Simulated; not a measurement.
# Cm2O2, HSE06: a self-consistent calculation at fixed positions

Program: an electronic-structure code (development build), plane waves with its own PAW datasets. The cell is strained, with displaced atoms. It was generated, and needn't be a real material.

## Input

Lengths are in Å, energies in eV and positions fractional. Keys for the starting density, mixing and convergence are left out.

```yaml
crystal:
  lattice:
    - [-2.545704, 0.0002, 2.545849]
    - [2.545512, 9.4e-05, 2.545657]
    - [-0.000106, 5.091552, 0.000294]
  atoms:
    - { symbol: Cm, position: [0.900038, 0.035111, 0.004093], spin: 7.0 }
    - { symbol: Cm, position: [0.541662, 0.481636, 0.428235], spin: -7.0 }
    - { symbol: O, position: [0.981086, 0.10593, 0.476888], spin: 0.0 }
    - { symbol: O, position: [0.456811, 0.605986, 0.990582], spin: 0.0 }
kpoints:
  mp_grid: { grid: [5, 5, 4], shift: [0, 0, 0] }
magnetization:
  spin_polarized: true
scf:
  occupations: { method: cold, width: 0.1274 }
hamiltonian:
  pseudopotentials: { kind: paw }
  xc: hse06
basis:
  ecutwfc: 420
```

## Result

- Free energy: -33521.8568 eV per cell, -8380.4642 eV per atom (its zero depends on the PAW datasets)
- Energy extrapolated to zero smearing: -33521.8570 eV per cell
- Valence electrons: 48
- k-points at the start of the run: 51
- Spin: collinear
- Total spin moment of the cell: about 0.1 μB

Electrons near each atom are the smooth valence density's integral over a sphere (radii in Å: Cm 1.40, O 0.95). The spheres may overlap, only waves up to 11 Å⁻¹ are summed, and the values aren't ionic charges. The spin moments are the program's own, from other spheres that don't overlap.

| Atom | Electrons | Spin moment, μB |
|---|---|---|
| Cm 1 | 15.53 | 6.25 |
| Cm 2 | 15.66 | -6.00 |
| O 3 | 5.73 | 0.02 |
| O 4 | 5.71 | -0.01 |

Long-wave Fourier components of the smooth valence density, as the integral over the cell of the density times exp(-iG·r), in electrons:

| h k l | d, Å | Re | Im |
|---|---|---|---|
| 0 0 1 | 5.092 | 1.46 | -7.02 |
| 1 0 0 | 3.600 | -1.65 | 8.86 |
| 0 1 0 | 3.600 | -0.22 | -3.78 |
| 1 0 1 | 2.940 | 8.50 | 4.50 |
| 0 1 1 | 2.939 | 9.49 | 7.49 |
| 1 0 -1 | 2.939 | 5.75 | -1.26 |
| 0 1 -1 | 2.939 | 11.7 | 1.26 |
| 0 0 2 | 2.546 | 20.6 | 7.40 |
| 1 1 0 | 2.546 | 22.3 | -1.66 |
| 1 -1 0 | 2.546 | 17.8 | 9.08 |
| 1 1 1 | 2.277 | -0.10 | 0.79 |
| 1 -1 1 | 2.277 | -2.42 | 4.69 |
| 1 1 -1 | 2.277 | 0.94 | 7.32 |
| 1 -1 -1 | 2.277 | -0.81 | 10.7 |

This state isn't known to be the ground state. An open f shell has many self-consistent states, and a run often ends in a higher one.
